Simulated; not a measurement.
# Sb2, r2SCAN: a self-consistent calculation at fixed positions

Program: an electronic-structure code (development build), plane waves with its own PAW datasets. The cell is a known structure type with other elements put in, then strained and with its atoms displaced. It was generated, and needn't be a real material.

## Input

Lengths are in Å, energies in eV and positions fractional. Keys for the starting density, mixing and convergence are left out.

```yaml
crystal:
  lattice:
    - [3.710557, -0.046024, 0.095514]
    - [-1.895136, 3.068309, 0.007538]
    - [0.151054, 0.100977, 5.586259]
  atoms:
    - { symbol: Sb, position: [0.396415, 0.698545, 0.264864] }
    - { symbol: Sb, position: [0.685264, 0.360548, 0.784465] }
kpoints:
  mp_grid: { grid: [6, 6, 3], shift: [0.5, 0.0, 0.5] }
magnetization:
  spin_polarized: false
scf:
  occupations: { method: cold, width: 0.0223 }
  lower_state_search: "off"
hamiltonian:
  pseudopotentials: { kind: paw }
  xc: r2scan
basis:
  ecutwfc: 500
```

## Result

- Free energy: -12997.2287 eV per cell, -6498.6143 eV per atom (its zero depends on the PAW datasets)
- Energy extrapolated to zero smearing: -12997.2286 eV per cell
- Valence electrons: 30
- k-points at the start of the run: 54
- Spin: not polarised

Electrons near each atom are the smooth valence density's integral over a sphere (radii in Å: Sb 1.40). The spheres may overlap, only waves up to 11 Å⁻¹ are summed, and the values aren't ionic charges.

| Atom | Electrons |
|---|---|
| Sb 1 | 12.84 |
| Sb 2 | 12.84 |

Long-wave Fourier components of the smooth valence density, as its integral over the cell times exp(-iG·r), in electrons:

| h k l | d, Å | Re | Im |
|---|---|---|---|
| 0 0 1 | 5.578 | 1.52 | -0.24 |
| 1 -1 0 | 3.204 | -7.17 | 0.51 |
| 1 0 0 | 3.128 | -10.8 | 2.85 |
| 0 1 0 | 3.043 | -8.52 | 1.60 |
| 1 -1 1 | 2.811 | 14.5 | -3.33 |
| 1 0 1 | 2.806 | -12.6 | 5.49 |
| 0 0 2 | 2.789 | -15.6 | 4.99 |
| 1 -1 -1 | 2.747 | -15.3 | -1.29 |
| 0 1 1 | 2.714 | 12.8 | -4.53 |
| 1 0 -1 | 2.656 | 11.8 | -1.20 |
| 0 1 -1 | 2.630 | -14.1 | 0.43 |
| 1 0 2 | 2.151 | 5.52 | -3.51 |
| 1 -1 2 | 2.132 | 5.83 | -2.33 |
| 0 1 2 | 2.095 | 6.41 | -3.47 |

This state isn't known to be the ground state.
